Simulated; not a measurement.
# HC4F6, r2SCAN: a self-consistent calculation at fixed positions

Program: an electronic-structure code (development build), plane waves with its own PAW datasets. The cell is a known structure type with other elements put in, then strained and with its atoms displaced. It was generated, and needn't be a real material.

## Input

Lengths are in Å, energies in eV and positions fractional. Keys for the starting density, mixing and convergence are left out.

```yaml
crystal:
  lattice:
    - [4.660332, -0.009115, 0.023451]
    - [-1.600634, 5.162884, 0.000279]
    - [-1.958596, -2.188682, 5.133503]
  atoms:
    - { symbol: H, position: [0.018611, 0.018087, 0.01394] }
    - { symbol: C, position: [0.235991, 0.128315, 0.816901] }
    - { symbol: C, position: [0.767293, 0.85782, 0.192364] }
    - { symbol: F, position: [0.377581, 0.010221, 0.72835] }
    - { symbol: F, position: [0.601115, 0.968198, 0.241285] }
    - { symbol: C, position: [0.179308, 0.327699, 0.725159] }
    - { symbol: C, position: [0.816473, 0.683173, 0.271901] }
    - { symbol: F, position: [0.345954, 0.402723, 0.624744] }
    - { symbol: F, position: [0.645754, 0.570849, 0.376673] }
    - { symbol: F, position: [0.043052, 0.481172, 0.7873] }
    - { symbol: F, position: [0.951223, 0.516791, 0.22373] }
kpoints:
  mp_grid: { grid: [5, 4, 4], shift: [0.0, 0.5, 0.0] }
magnetization:
  spin_polarized: false
scf:
  occupations: { method: fermi_dirac }
  lower_state_search: "off"
hamiltonian:
  pseudopotentials: { kind: paw }
  xc: r2scan
basis:
  ecutwfc: 500
```

## Result

- Free energy: -5865.7987 eV per cell, -533.2544 eV per atom (its zero depends on the PAW datasets)
- Energy extrapolated to zero smearing: -5865.7220 eV per cell
- Valence electrons: 59
- k-points at the start of the run: 40
- Spin: not polarised

Electrons near each atom are the smooth valence density's integral over a sphere (radii in Å: H 0.66, C 1.06, F 0.96). The spheres may overlap, only waves up to 11 Å⁻¹ are summed, and the values aren't ionic charges.

| Atom | Electrons |
|---|---|
| H 1 | 0.44 |
| C 2 | 5.31 |
| C 3 | 5.85 |
| F 4 | 7.03 |
| F 5 | 7.08 |
| C 6 | 6.67 |
| C 7 | 6.32 |
| F 8 | 7.11 |
| F 9 | 6.98 |
| F 10 | 6.98 |
| F 11 | 6.97 |

Long-wave Fourier components of the smooth valence density, as its integral over the cell times exp(-iG·r), in electrons:

| h k l | d, Å | Re | Im |
|---|---|---|---|
| 0 0 1 | 5.147 | -4.58 | -0.43 |
| 0 1 0 | 4.750 | -8.58 | 0.12 |
| 0 1 -1 | 4.467 | -9.40 | 0.09 |
| 1 0 -1 | 4.158 | -19.9 | -0.07 |
| 1 0 0 | 4.004 | -1.05 | -0.54 |
| 1 -1 0 | 3.989 | 0.93 | -0.92 |
| 1 -1 -1 | 3.329 | -6.97 | 1.33 |
| 1 -1 1 | 3.003 | -7.15 | 0.87 |
| 0 1 1 | 2.961 | 19.1 | 0.83 |
| 1 1 -1 | 2.961 | -2.08 | 0.16 |
| 1 0 -2 | 2.786 | 2.99 | -1.88 |
| 0 1 -2 | 2.759 | 3.12 | 1.78 |
| 1 0 1 | 2.650 | 28.5 | 1.02 |
| 1 1 0 | 2.577 | -22.5 | -1.35 |

This state isn't known to be the ground state.
